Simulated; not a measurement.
# TbSn6Mn6, PBE: a self-consistent calculation at fixed positions

Program: an electronic-structure code (development build), plane waves with its own PAW datasets. The cell is strained, with displaced atoms. It was generated, and needn't be a real material.

## Input

Lengths are in Å, energies in eV and positions fractional. Keys for the starting density, mixing and convergence are left out.

```yaml
crystal:
  lattice:
    - [2.841438, 4.80967, 0.007163]
    - [-2.789012, 4.779402, -0.227223]
    - [0.382435, -0.207304, 8.945864]
  atoms:
    - { symbol: Tb, position: [0.97981, 0.024989, 0.039651] }
    - { symbol: Sn, position: [0.306298, 0.401967, 0.508631] }
    - { symbol: Sn, position: [0.670169, 0.667118, 0.502276] }
    - { symbol: Sn, position: [0.317585, 0.348794, 0.003652] }
    - { symbol: Sn, position: [0.697541, 0.655464, 0.006252] }
    - { symbol: Sn, position: [0.000952, 0.994593, 0.68152] }
    - { symbol: Sn, position: [0.99891, 0.025639, 0.320956] }
    - { symbol: Mn, position: [0.488638, 0.508071, 0.750055] }
    - { symbol: Mn, position: [0.507688, 0.986637, 0.719698] }
    - { symbol: Mn, position: [0.055769, 0.481145, 0.726061] }
    - { symbol: Mn, position: [0.969329, 0.516786, 0.247355] }
    - { symbol: Mn, position: [0.502692, 0.025345, 0.240594] }
    - { symbol: Mn, position: [0.495266, 0.475293, 0.262472] }
kpoints:
  mp_grid: { grid: [4, 4, 2], shift: [0.5, 0.0, 0.0] }
magnetization:
  spin_polarized: false
scf:
  occupations: { method: fermi_dirac }
  lower_state_search: "off"
hamiltonian:
  pseudopotentials: { kind: paw }
  xc: pbe
basis:
  ecutwfc: 420
```

## Result

- Free energy: -69472.4083 eV per cell, -5344.0314 eV per atom (its zero depends on the PAW datasets)
- Energy extrapolated to zero smearing: -69471.6285 eV per cell
- Valence electrons: 193
- k-points at the start of the run: 16
- Spin: not polarised

Electrons near each atom are the smooth valence density's integral over a sphere (radii in Å: Tb 1.40, Sn 1.40, Mn 1.40). The spheres may overlap, only waves up to 11 Å⁻¹ are summed, and the values aren't ionic charges.

| Atom | Electrons |
|---|---|
| Tb 1 | 17.08 |
| Sn 2 | 12.59 |
| Sn 3 | 12.48 |
| Sn 4 | 12.39 |
| Sn 5 | 12.40 |
| Sn 6 | 12.30 |
| Sn 7 | 12.43 |
| Mn 8 | 14.51 |
| Mn 9 | 14.52 |
| Mn 10 | 14.71 |
| Mn 11 | 14.56 |
| Mn 12 | 14.48 |
| Mn 13 | 14.58 |

Long-wave Fourier components of the smooth valence density, as its integral over the cell times exp(-iG·r), in electrons:

| h k l | d, Å | Re | Im |
|---|---|---|---|
| 0 0 1 | 8.915 | 1.27 | -4.57 |
| 1 0 0 | 4.874 | -6.73 | -0.75 |
| 0 1 0 | 4.815 | -15.7 | -2.92 |
| 1 1 0 | 4.790 | -8.97 | 6.40 |
| 0 0 2 | 4.457 | -32.0 | -18.1 |
| 0 1 -1 | 4.418 | 12.8 | -0.80 |
| 1 0 1 | 4.369 | 15.1 | -0.64 |
| 1 1 -1 | 4.305 | 5.82 | 1.89 |
| 1 0 -1 | 4.190 | -0.82 | 7.33 |
| 1 1 1 | 4.140 | 2.52 | -3.29 |
| 0 1 1 | 4.076 | 2.94 | -7.85 |
| 0 1 -2 | 3.440 | -0.32 | 11.9 |
| 1 0 2 | 3.374 | 7.67 | -1.60 |
| 1 1 -2 | 3.342 | 1.53 | -9.27 |

This state isn't known to be the ground state.
